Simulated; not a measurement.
# F6SnCu, r2SCAN +U: a self-consistent calculation at fixed positions

Program: an electronic-structure code (development build), plane waves with its own PAW datasets. The cell matches entry 8103869 of the Crystallography Open Database, at 0.997 times its volume per atom.

## Input

Lengths are in Å, energies in eV and positions fractional. Keys for the starting density, mixing and convergence are left out.

```yaml
crystal:
  lattice:
    - [5.49688091, 0.0, 0.0]
    - [-2.26175223, 4.57029238, 0.0]
    - [-0.23114269, -3.06583713, 4.26437293]
  atoms:
    - { symbol: F, position: [0.748, 0.118, 0.871] }
    - { symbol: F, position: [0.252, 0.882, 0.129] }
    - { symbol: F, position: [0.737, 0.876, 0.266] }
    - { symbol: F, position: [0.263, 0.124, 0.734] }
    - { symbol: Sn, position: [0.5, 0.0, 0.5] }
    - { symbol: Cu, position: [0.0, 0.0, 0.0] }
    - { symbol: F, position: [0.25, 0.497, 0.364] }
    - { symbol: F, position: [0.75, 0.503, 0.636] }
kpoints:
  mp_grid: { grid: [4, 5, 4], shift: [0.5, 0.0, 0.5] }
magnetization:
  spin_polarized: true
scf:
  occupations: { method: cold, width: 0.0123 }
hamiltonian:
  pseudopotentials: { kind: paw }
  xc: r2scan
  hubbard:
    projectors: all-electron-ortho-atomic
    sites: [{ species: Cu, l: d, u_eff: 5.55 }]
basis:
  ecutwfc: 500
```

## Result

- Free energy: -17529.4317 eV per cell, -2191.1790 eV per atom (its zero depends on the PAW datasets)
- Energy extrapolated to zero smearing: -17529.4317 eV per cell
- Valence electrons: 75
- k-points at the start of the run: 40
- Spin: collinear
- Total spin moment of the cell: about 1.0 μB

Electrons near each atom are the smooth valence density's integral over a sphere (radii in Å: F 0.96, Sn 1.40, Cu 1.40). The spheres may overlap, only waves up to 11 Å⁻¹ are summed, and the values aren't ionic charges. The spin moments are the program's own, from other spheres that don't overlap.

| Atom | Electrons | Spin moment, μB |
|---|---|---|
| F 1 | 6.79 | 0.03 |
| F 2 | 6.79 | 0.03 |
| F 3 | 6.78 | 0.00 |
| F 4 | 6.78 | 0.00 |
| Sn 5 | 12.97 | 0.00 |
| Cu 6 | 18.63 | 0.86 |
| F 7 | 6.78 | 0.03 |
| F 8 | 6.78 | 0.03 |

Eigenvalues of the Hubbard occupation matrices (spin up; spin down):

- Cu 6 3d: 0.99 0.99 0.99 0.99 1.00; 0.14 0.99 0.99 1.00 1.00

Long-wave Fourier components of the smooth valence density, as its integral over the cell times exp(-iG·r), in electrons:

| h k l | d, Å | Re | Im |
|---|---|---|---|
| 1 0 0 | 4.624 | 4.84 | 0.00 |
| 0 1 -1 | 4.310 | 5.06 | 0.00 |
| 0 0 1 | 4.264 | 5.26 | 0.00 |
| 1 -1 0 | 4.206 | 5.88 | 0.00 |
| 1 0 -1 | 3.870 | 30.9 | 0.00 |
| 0 1 0 | 3.711 | 30.1 | 0.00 |
| 1 -1 1 | 3.708 | 29.9 | 0.00 |
| 1 1 -1 | 2.790 | 18.0 | 0.00 |
| 2 -1 0 | 2.732 | 15.5 | 0.00 |
| 1 0 1 | 2.704 | 16.0 | 0.00 |
| 0 1 -2 | 2.626 | 8.98 | 0.00 |
| 1 -1 -1 | 2.579 | 5.01 | 0.00 |
| 1 -2 1 | 2.549 | 5.63 | 0.00 |
| 2 0 -1 | 2.411 | 8.23 | 0.00 |

This state isn't known to be the ground state.
